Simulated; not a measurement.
# Pd2LaSi2, a composed functional: a self-consistent calculation at fixed positions

Program: an electronic-structure code (development build), plane waves with its own PAW datasets. The cell is a known structure type with other elements put in, at an estimated volume. It was generated, and needn't be a real material.

## Input

Lengths are in Å, energies in eV and positions fractional. Keys for the starting density, mixing and convergence are left out.

```yaml
crystal:
  lattice:
    - [0.0, 4.245834, 0.0]
    - [4.245834, 0.0, 0.0]
    - [2.122917, 2.122917, -4.995901]
  atoms:
    - { symbol: Pd, position: [0.75, 0.25, 0.5] }
    - { symbol: Pd, position: [0.25, 0.75, 0.5] }
    - { symbol: La, position: [0.0, 0.0, 0.0] }
    - { symbol: Si, position: [0.375, 0.375, 0.25] }
    - { symbol: Si, position: [0.625, 0.625, 0.75] }
kpoints:
  mp_grid: { grid: [5, 5, 4], shift: [0.5, 0.5, 0.5] }
magnetization:
  spin_polarized: false
scf:
  occupations: { method: fermi_dirac }
  lower_state_search: "off"
hamiltonian:
  pseudopotentials: { kind: paw }
  xc: { exchange: { rpw86: 0.22, slater: 0.78 }, correlation: lyp }
basis:
  ecutwfc: 420
```

## Result

- Free energy: -20968.1721 eV per cell, -4193.6344 eV per atom (its zero depends on the PAW datasets)
- Energy extrapolated to zero smearing: -20968.1205 eV per cell
- Valence electrons: 55
- k-points at the start of the run: 30
- Spin: not polarised

Electrons near each atom are the smooth valence density's integral over a sphere (radii in Å: Pd 1.40, La 1.40, Si 1.40). The spheres may overlap, only waves up to 11 Å⁻¹ are summed, and the values aren't ionic charges.

| Atom | Electrons |
|---|---|
| Pd 1 | 17.55 |
| Pd 2 | 17.55 |
| La 3 | 8.22 |
| Si 4 | 3.61 |
| Si 5 | 3.61 |

Long-wave Fourier components of the smooth valence density, as its integral over the cell times exp(-iG·r), in electrons:

| h k l | d, Å | Re | Im |
|---|---|---|---|
| 0 0 1 | 4.996 | -23.1 | 0.00 |
| 0 1 0 | 3.908 | 3.11 | 0.00 |
| 0 1 1 | 3.908 | 3.11 | 0.00 |
| 1 0 0 | 3.908 | 3.11 | 0.00 |
| 1 0 1 | 3.908 | 3.11 | 0.00 |
| 1 1 1 | 3.002 | -17.2 | 0.00 |
| 1 -1 0 | 3.002 | -17.2 | 0.00 |
| 0 1 2 | 2.620 | 3.98 | 0.00 |
| 0 1 -1 | 2.620 | 3.99 | 0.00 |
| 1 0 2 | 2.620 | 3.98 | 0.00 |
| 1 0 -1 | 2.620 | 3.99 | 0.00 |
| 1 1 0 | 2.573 | 23.1 | 0.00 |
| 1 1 2 | 2.573 | 23.1 | 0.00 |
| 1 -1 1 | 2.573 | 23.1 | 0.00 |

This state isn't known to be the ground state.
